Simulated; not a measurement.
# LiAlO2, PBE: a self-consistent calculation at fixed positions

Program: an electronic-structure code (development build), plane waves with its own PAW datasets. The cell is strained, with displaced atoms. It was generated, and needn't be a real material.

## Input

Lengths are in Å, energies in eV and positions fractional. Keys for the starting density, mixing and convergence are left out.

```yaml
crystal:
  lattice:
    - [1.402599, 2.425657, 0.008588]
    - [-1.408193, 2.428886, -0.001072]
    - [0.018211, -1.610835, 4.735201]
  atoms:
    - { symbol: Li, position: [0.023809, 0.064462, 0.053648] }
    - { symbol: Al, position: [0.483263, 0.519746, 0.479906] }
    - { symbol: O, position: [0.282488, 0.24995, 0.724453] }
    - { symbol: O, position: [0.757532, 0.722864, 0.268783] }
kpoints:
  mp_grid: { grid: [7, 7, 4], shift: [0.0, 0.5, 0.5] }
magnetization:
  spin_polarized: false
scf:
  occupations: { method: methfessel_paxton, width: 0.0958 }
  lower_state_search: "off"
hamiltonian:
  pseudopotentials: { kind: paw }
  xc: pbe
basis:
  ecutwfc: 420
```

## Result

- Free energy: -1882.1777 eV per cell, -470.5444 eV per atom (its zero depends on the PAW datasets)
- Energy extrapolated to zero smearing: -1882.1777 eV per cell
- Valence electrons: 18
- k-points at the start of the run: 98
- Spin: not polarised

Electrons near each atom are the smooth valence density's integral over a sphere (radii in Å: Li 1.40, Al 1.40, O 0.95). The spheres may overlap, only waves up to 11 Å⁻¹ are summed, and the values aren't ionic charges.

| Atom | Electrons |
|---|---|
| Li 1 | 4.11 |
| Al 2 | 3.80 |
| O 3 | 5.78 |
| O 4 | 5.92 |

Long-wave Fourier components of the smooth valence density, as the integral over the cell of the density times exp(-iG·r), in electrons:

| h k l | d, Å | Re | Im |
|---|---|---|---|
| 0 0 1 | 4.738 | -0.73 | -0.89 |
| 1 0 0 | 2.398 | 0.97 | -0.15 |
| 0 1 0 | 2.398 | 0.78 | -0.66 |
| 1 1 -1 | 2.391 | 3.84 | -0.53 |
| 0 0 2 | 2.369 | -5.82 | -1.34 |
| 0 1 -1 | 2.307 | -5.45 | -0.61 |
| 1 1 0 | 2.299 | -5.79 | -0.61 |
| 1 0 -1 | 2.294 | -5.38 | 1.37 |
| 1 0 1 | 2.013 | 7.41 | -1.36 |
| 0 1 1 | 2.004 | 7.14 | -0.35 |
| 1 1 -2 | 2.001 | 6.92 | -0.23 |
| 0 1 -2 | 1.853 | 3.48 | 0.40 |
| 1 1 1 | 1.849 | 0.89 | -1.06 |
| 1 0 -2 | 1.840 | 3.23 | 0.32 |

This state isn't known to be the ground state.
